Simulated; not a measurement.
# In2Ti2S2, LDA with on-site exact exchange: a self-consistent calculation at fixed positions

Program: an electronic-structure code (development build), plane waves with its own PAW datasets. The cell is a known structure type with other elements put in, at an estimated volume. It was generated, and needn't be a real material.

## Input

Lengths are in Å, energies in eV and positions fractional. Keys for the starting density, mixing and convergence are left out.

```yaml
crystal:
  lattice:
    - [3.68429646, 0.0, 0.0]
    - [0.0, 3.68429646, 0.0]
    - [0.0, 0.0, 8.10341174]
  atoms:
    - { symbol: In, position: [0.0, 0.0, 0.0] }
    - { symbol: In, position: [0.5, 0.5, 0.0] }
    - { symbol: Ti, position: [0.0, 0.5, 0.275], spin: 1.0 }
    - { symbol: Ti, position: [0.5, 0.0, 0.725], spin: 1.0 }
    - { symbol: S, position: [0.0, 0.5, 0.617] }
    - { symbol: S, position: [0.5, 0.0, 0.383] }
kpoints:
  mp_grid: { grid: [5, 5, 3], shift: [0.5, 0.5, 0.5] }
magnetization:
  spin_polarized: true
scf:
  occupations: { method: fermi_dirac }
hamiltonian:
  pseudopotentials: { kind: paw }
  xc: lda
  hubbard:
    projectors: all-electron-ortho-atomic
    sites: [{ species: Ti, l: d, exx: { coeff: 0.17 } }]
basis:
  ecutwfc: 420
```

## Result

- Free energy: -17552.3750 eV per cell, -2925.3958 eV per atom (its zero depends on the PAW datasets)
- Energy extrapolated to zero smearing: -17552.3262 eV per cell
- Valence electrons: 62
- k-points at the start of the run: 12
- Spin: collinear, with every site's spin moment under 0.01 μB

Electrons near each atom are the smooth valence density's integral over a sphere (radii in Å: In 1.40, Ti 1.40, S 1.32). The spheres may overlap, only waves up to 11 Å⁻¹ are summed, and the values aren't ionic charges.

| Atom | Electrons |
|---|---|
| In 1 | 12.00 |
| In 2 | 12.00 |
| Ti 3 | 10.62 |
| Ti 4 | 10.62 |
| S 5 | 5.25 |
| S 6 | 5.25 |

Long-wave Fourier components of the smooth valence density, as its integral over the cell times exp(-iG·r), in electrons:

| h k l | d, Å | Re | Im |
|---|---|---|---|
| 0 0 1 | 8.103 | 12.4 | 0.00 |
| 0 0 2 | 4.052 | 2.93 | 0.00 |
| 0 1 1 | 3.354 | 0.00 | 11.3 |
| 0 1 -1 | 3.354 | 0.00 | -11.3 |
| 1 0 1 | 3.354 | 0.00 | -11.3 |
| 1 0 -1 | 3.354 | 0.00 | 11.3 |
| 0 1 2 | 2.726 | 0.00 | 0.33 |
| 0 1 -2 | 2.726 | 0.00 | -0.33 |
| 1 0 2 | 2.726 | 0.00 | -0.33 |
| 1 0 -2 | 2.726 | 0.00 | 0.33 |
| 0 0 3 | 2.701 | 21.9 | 0.00 |
| 1 1 0 | 2.605 | -3.56 | 0.00 |
| 1 -1 0 | 2.605 | -3.56 | 0.00 |
| 1 1 1 | 2.480 | 16.9 | 0.00 |

This state isn't known to be the ground state.
